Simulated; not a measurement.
# LiCl, a composed functional: a self-consistent calculation at fixed positions

Program: an electronic-structure code (development build), plane waves with its own PAW datasets. The cell is a known structure type with other elements put in, then strained and with its atoms displaced. It was generated, and needn't be a real material.

## Input

Lengths are in Å, energies in eV and positions fractional. Keys for the starting density, mixing and convergence are left out.

```yaml
crystal:
  lattice:
    - [0.004635, 2.424718, 2.385013]
    - [2.424914, 0.012607, 2.37704]
    - [2.439082, 2.430914, -0.001562]
  atoms:
    - { symbol: Li, position: [0.995762, 0.988107, 0.020472] }
    - { symbol: Cl, position: [0.472891, 0.512728, 0.475275] }
kpoints:
  mp_grid: { grid: [6, 6, 6], shift: [0.0, 0.0, 0.0] }
magnetization:
  spin_polarized: false
scf:
  occupations: { method: tetrahedron }
  lower_state_search: "off"
hamiltonian:
  pseudopotentials: { kind: paw }
  xc: { exchange: { pbe: 0.54, rpbe: 0.46 }, correlation: lyp }
basis:
  ecutwfc: 420
```

## Result

- Free energy: -1291.0155 eV per cell, -645.5078 eV per atom (its zero depends on the PAW datasets)
- Valence electrons: 10
- k-points at the start of the run: 112
- Spin: not polarised

Electrons near each atom are the smooth valence density's integral over a sphere (radii in Å: Li 1.40, Cl 1.28). The spheres may overlap, only waves up to 11 Å⁻¹ are summed, and the values aren't ionic charges.

| Atom | Electrons |
|---|---|
| Li 1 | 3.10 |
| Cl 2 | 6.37 |

Long-wave Fourier components of the smooth valence density, as its integral over the cell times exp(-iG·r), in electrons:

| h k l | d, Å | Re | Im |
|---|---|---|---|
| 0 0 1 | 2.792 | -1.40 | -0.75 |
| 1 1 1 | 2.790 | -1.32 | -0.85 |
| 1 0 0 | 2.783 | -1.37 | -0.51 |
| 0 1 0 | 2.770 | -1.39 | 0.40 |
| 0 1 1 | 2.430 | 4.11 | 0.09 |
| 1 0 1 | 2.421 | 3.95 | 0.60 |
| 1 1 0 | 2.382 | 3.97 | 0.38 |
| 1 1 2 | 1.722 | 2.00 | 0.07 |
| 1 -1 0 | 1.708 | 2.01 | 0.10 |
| 1 0 -1 | 1.704 | 2.01 | 0.22 |
| 2 1 1 | 1.700 | 1.95 | 0.27 |
| 1 2 1 | 1.698 | 1.99 | 0.17 |
| 0 1 -1 | 1.696 | 1.95 | 0.12 |
| 0 1 2 | 1.466 | 1.03 | -0.27 |

This state isn't known to be the ground state.
